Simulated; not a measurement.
# Mn2Au4, r2SCAN: a self-consistent calculation at fixed positions

Program: an electronic-structure code (development build), plane waves with its own PAW datasets. The cell is a known structure type with other elements put in, at an estimated volume. It was generated, and needn't be a real material.

## Input

Lengths are in Å, energies in eV and positions fractional. Keys for the starting density, mixing and convergence are left out.

```yaml
crystal:
  lattice:
    - [5.562151, 0.0, 0.0]
    - [0.0, 5.562151, 0.0]
    - [0.0, 0.0, 3.778287]
  atoms:
    - { symbol: Mn, position: [0.0, 0.0, 0.0] }
    - { symbol: Mn, position: [0.5, 0.5, 0.5] }
    - { symbol: Au, position: [0.3053, 0.3053, 0.0] }
    - { symbol: Au, position: [0.1947, 0.8053, 0.5] }
    - { symbol: Au, position: [0.6947, 0.6947, 0.0] }
    - { symbol: Au, position: [0.8053, 0.1947, 0.5] }
kpoints:
  mp_grid: { grid: [3, 3, 5], shift: [0.5, 0.5, 0.5] }
magnetization:
  spin_polarized: false
scf:
  occupations: { method: gaussian, width: 0.0751 }
  lower_state_search: "off"
hamiltonian:
  pseudopotentials: { kind: paw }
  xc: r2scan
basis:
  ecutwfc: 500
```

## Result

- Free energy: -60454.6834 eV per cell, -10075.7806 eV per atom (its zero depends on the PAW datasets)
- Energy extrapolated to zero smearing: -60454.6686 eV per cell
- Valence electrons: 106
- k-points at the start of the run: 9
- Spin: not polarised

Electrons near each atom are the smooth valence density's integral over a sphere (radii in Å: Mn 1.40, Au 1.40). The spheres may overlap, only waves up to 11 Å⁻¹ are summed, and the values aren't ionic charges.

| Atom | Electrons |
|---|---|
| Mn 1 | 15.01 |
| Mn 2 | 15.01 |
| Au 3 | 17.94 |
| Au 4 | 17.94 |
| Au 5 | 17.94 |
| Au 6 | 17.94 |

Long-wave Fourier components of the smooth valence density, as its integral over the cell times exp(-iG·r), in electrons:

| h k l | d, Å | Re | Im |
|---|---|---|---|
| 1 1 0 | 3.933 | 30.3 | 0.00 |
| 1 -1 0 | 3.933 | 30.3 | 0.00 |
| 0 1 1 | 3.125 | 4.70 | 0.00 |
| 0 1 -1 | 3.125 | 4.70 | 0.00 |
| 1 0 1 | 3.125 | 4.70 | 0.00 |
| 1 0 -1 | 3.125 | 4.70 | 0.00 |
| 0 2 0 | 2.781 | -13.5 | 0.00 |
| 2 0 0 | 2.781 | -13.5 | 0.00 |
| 1 1 1 | 2.725 | -37.7 | 0.00 |
| 1 1 -1 | 2.725 | -37.7 | 0.00 |
| 1 -1 1 | 2.725 | 37.7 | 0.00 |
| 1 -1 -1 | 2.725 | 37.7 | 0.00 |
| 1 2 0 | 2.487 | 23.2 | 0.00 |
| 1 -2 0 | 2.487 | -23.2 | 0.00 |

This state isn't known to be the ground state.
